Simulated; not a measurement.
# PdI2Cs2Br4, PBE: a self-consistent calculation at fixed positions

Program: an electronic-structure code (development build), plane waves with its own PAW datasets. The cell is strained, with displaced atoms. It was generated, and needn't be a real material.

## Input

Lengths are in Å, energies in eV and positions fractional. Keys for the starting density, mixing and convergence are left out.

```yaml
crystal:
  lattice:
    - [-3.872541, 4.267611, 4.163855]
    - [4.102828, -4.423398, 4.524615]
    - [3.904468, 4.455325, -4.309427]
  atoms:
    - { symbol: Pd, position: [0.010656, 0.016556, 0.001404] }
    - { symbol: I, position: [0.348685, 0.358356, 0.008653] }
    - { symbol: I, position: [0.667394, 0.667433, 0.01753] }
    - { symbol: Cs, position: [0.748306, 0.260273, 0.499997] }
    - { symbol: Cs, position: [0.221799, 0.73676, 0.497366] }
    - { symbol: Br, position: [0.190394, 0.197776, 0.396968] }
    - { symbol: Br, position: [0.206293, 0.793327, 0.99672] }
    - { symbol: Br, position: [0.814549, 0.806176, 0.593269] }
    - { symbol: Br, position: [0.802079, 0.220469, 0.006568] }
kpoints:
  mp_grid: { grid: [3, 3, 3], shift: [0.0, 0.5, 0.0] }
magnetization:
  spin_polarized: false
scf:
  occupations: { method: fermi_dirac }
  lower_state_search: "off"
hamiltonian:
  pseudopotentials: { kind: paw }
  xc: pbe
basis:
  ecutwfc: 420
```

## Result

- Free energy: -44480.9735 eV per cell, -4942.3304 eV per atom (its zero depends on the PAW datasets)
- Energy extrapolated to zero smearing: -44480.9727 eV per cell
- Valence electrons: 98
- k-points at the start of the run: 14
- Spin: not polarised

Electrons near each atom are the smooth valence density's integral over a sphere (radii in Å: Pd 1.40, I 1.40, Cs 1.40, Br 1.40). The spheres may overlap, only waves up to 11 Å⁻¹ are summed, and the values aren't ionic charges.

| Atom | Electrons |
|---|---|
| Pd 1 | 17.44 |
| I 2 | 15.08 |
| I 3 | 15.08 |
| Cs 4 | 6.69 |
| Cs 5 | 6.70 |
| Br 6 | 6.17 |
| Br 7 | 6.09 |
| Br 8 | 6.14 |
| Br 9 | 6.12 |

Long-wave Fourier components of the smooth valence density, as its integral over the cell times exp(-iG·r), in electrons:

| h k l | d, Å | Re | Im |
|---|---|---|---|
| 0 1 -1 | 6.260 | 5.59 | -1.78 |
| 1 0 0 | 6.045 | 8.89 | -0.32 |
| 0 1 0 | 6.044 | 4.72 | -0.46 |
| 0 0 1 | 5.921 | 33.9 | -3.03 |
| 1 -1 0 | 5.868 | 33.5 | 0.18 |
| 1 0 -1 | 5.730 | 3.94 | -1.67 |
| 1 -1 1 | 4.359 | 35.0 | -0.23 |
| 1 1 -1 | 4.338 | 12.8 | -3.90 |
| 1 -1 -1 | 3.999 | 32.7 | 4.14 |
| 0 2 -1 | 3.598 | 13.9 | -1.79 |
| 1 -2 1 | 3.565 | -4.60 | 1.10 |
| 1 1 0 | 3.526 | 13.4 | -0.57 |
| 0 1 -2 | 3.520 | -5.11 | -1.89 |
| 1 0 1 | 3.507 | -3.39 | 0.32 |

This state isn't known to be the ground state.
